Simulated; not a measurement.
# BaS2B, r2SCAN: a self-consistent calculation at fixed positions

Program: an electronic-structure code (development build), plane waves with its own PAW datasets. The system is an isolated atom, molecule or cluster in a periodic box.

## Input

Lengths are in Å, energies in eV and positions fractional. Keys for the starting density, mixing and convergence are left out.

```yaml
crystal:
  lattice:
    - [11.409892, 0.0, 0.0]
    - [0.0, 11.841239, 0.0]
    - [0.0, 0.0, 9.804802]
  atoms:
    - { symbol: Ba, position: [0.39617474, 0.366697746, 0.500739773], spin: 0.25 }
    - { symbol: S, position: [0.610727194, 0.522050642, 0.447813407], spin: 0.25 }
    - { symbol: B, position: [0.535244003, 0.633302254, 0.523489382], spin: 0.25 }
    - { symbol: S, position: [0.389272806, 0.625363114, 0.552186593], spin: 0.25 }
kpoints:
  mp_grid: { grid: [1, 1, 1], shift: [0.0, 0.0, 0.0] }
magnetization:
  spin_polarized: true
scf:
  occupations: { method: fermi_dirac }
hamiltonian:
  pseudopotentials: { kind: paw }
  xc: r2scan
basis:
  ecutwfc: 500
```

## Result

- Free energy: -7932.8344 eV per cell, -1983.2086 eV per atom (its zero depends on the PAW datasets)
- Energy extrapolated to zero smearing: -7932.8283 eV per cell
- Valence electrons: 25
- k-points at the start of the run: 1
- Spin: collinear
- Total spin moment of the cell: about 1.0 μB

Electrons near each atom are the smooth valence density's integral over a sphere (radii in Å: Ba 1.40, S 1.32, B 1.15). The spheres may overlap, only waves up to 11 Å⁻¹ are summed, and the values aren't ionic charges. The spin moments are the program's own, from other spheres that don't overlap.

| Atom | Electrons | Spin moment, μB |
|---|---|---|
| Ba 1 | 7.28 | 0.04 |
| S 2 | 5.49 | -0.01 |
| B 3 | 3.16 | 0.15 |
| S 4 | 5.55 | -0.01 |

Long-wave Fourier components of the smooth valence density, as its integral over the cell times exp(-iG·r), in electrons:

| h k l | d, Å | Re | Im |
|---|---|---|---|
| 0 1 0 | 11.841 | -17.8 | 0.87 |
| 1 0 0 | 11.410 | -18.7 | -4.51 |
| 0 0 1 | 9.805 | -22.1 | 0.46 |
| 1 1 0 | 8.216 | 11.5 | 0.84 |
| 1 -1 0 | 8.216 | 15.1 | 2.66 |
| 0 1 1 | 7.552 | 14.5 | -0.34 |
| 0 1 -1 | 7.552 | 17.1 | -0.79 |
| 1 0 1 | 7.436 | 18.8 | 3.73 |
| 1 0 -1 | 7.436 | 14.3 | 4.46 |
| 1 1 1 | 6.298 | -10.8 | -0.31 |
| 1 1 -1 | 6.298 | -9.21 | -1.68 |
| 1 -1 1 | 6.298 | -16.4 | -3.26 |
| 1 -1 -1 | 6.298 | -10.8 | -1.34 |
| 0 2 0 | 5.921 | 4.04 | -1.92 |

This state isn't known to be the ground state.
